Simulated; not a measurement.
# ZrNa2Cl6, a composed functional: a self-consistent calculation at fixed positions

Program: an electronic-structure code (development build), plane waves with its own PAW datasets. The cell is a known structure type with other elements put in, then strained and with its atoms displaced. It was generated, and needn't be a real material.

## Input

Lengths are in Å, energies in eV and positions fractional. Keys for the starting density, mixing and convergence are left out.

```yaml
crystal:
  lattice:
    - [-0.033616, 5.025669, 4.817974]
    - [4.852605, -0.073749, 4.858107]
    - [4.828425, 5.041621, -0.049569]
  atoms:
    - { symbol: Zr, position: [0.99376, 0.01825, 0.000366] }
    - { symbol: Na, position: [0.260432, 0.256303, 0.228243] }
    - { symbol: Na, position: [0.74179, 0.758655, 0.759286] }
    - { symbol: Cl, position: [0.708279, 0.29708, 0.251583] }
    - { symbol: Cl, position: [0.251722, 0.733483, 0.217011] }
    - { symbol: Cl, position: [0.225574, 0.804552, 0.722057] }
    - { symbol: Cl, position: [0.756617, 0.25482, 0.773297] }
    - { symbol: Cl, position: [0.265618, 0.257105, 0.764417] }
    - { symbol: Cl, position: [0.751903, 0.763749, 0.269473] }
kpoints:
  mp_grid: { grid: [2, 2, 2], shift: [0, 0, 0] }
magnetization:
  spin_polarized: false
scf:
  occupations: { method: fermi_dirac }
hamiltonian:
  pseudopotentials: { kind: paw }
  xc: { preset: r2scan0, exx: 0.169 }
basis:
  ecutwfc: 500
```

## Result

The hybrid ran on the mesh above. Its free energy and density were then corrected to a 3×3×3 mesh, by adding the change that an r2SCAN run showed between the two meshes.

- Free energy: -13689.8365 eV per cell, -1521.0929 eV per atom (its zero depends on the PAW datasets)
- Valence electrons: 72
- k-points at the start of the run: 8
- Spin: not polarised

Electrons near each atom are the smooth valence density's integral over a sphere (radii in Å: Zr 1.40, Na 1.40, Cl 1.28). The spheres may overlap, only waves up to 11 Å⁻¹ are summed, and the values aren't ionic charges.

| Atom | Electrons |
|---|---|
| Zr 1 | 10.00 |
| Na 2 | 8.04 |
| Na 3 | 8.04 |
| Cl 4 | 6.24 |
| Cl 5 | 6.28 |
| Cl 6 | 6.29 |
| Cl 7 | 6.31 |
| Cl 8 | 6.26 |
| Cl 9 | 6.28 |

Long-wave Fourier components of the smooth valence density, as its integral over the cell times exp(-iG·r), in electrons:

| h k l | d, Å | Re | Im |
|---|---|---|---|
| 0 1 0 | 5.741 | 9.07 | -1.23 |
| 0 0 1 | 5.705 | 11.6 | 0.00 |
| 1 0 0 | 5.681 | 7.37 | 0.26 |
| 1 1 1 | 5.630 | 11.2 | -0.60 |
| 1 0 1 | 5.070 | 4.25 | 1.20 |
| 1 1 0 | 4.862 | 4.25 | 0.40 |
| 0 1 1 | 4.857 | 4.08 | 0.54 |
| 0 1 -1 | 3.541 | 11.2 | -5.74 |
| 1 -1 0 | 3.528 | 13.1 | -2.13 |
| 1 1 2 | 3.487 | 12.4 | -3.99 |
| 2 1 1 | 3.478 | 12.6 | 3.22 |
| 1 0 -1 | 3.440 | 11.9 | -2.33 |
| 1 2 1 | 3.433 | 12.3 | 3.80 |
| 1 -1 1 | 3.058 | 6.00 | 1.24 |

This state isn't known to be the ground state.
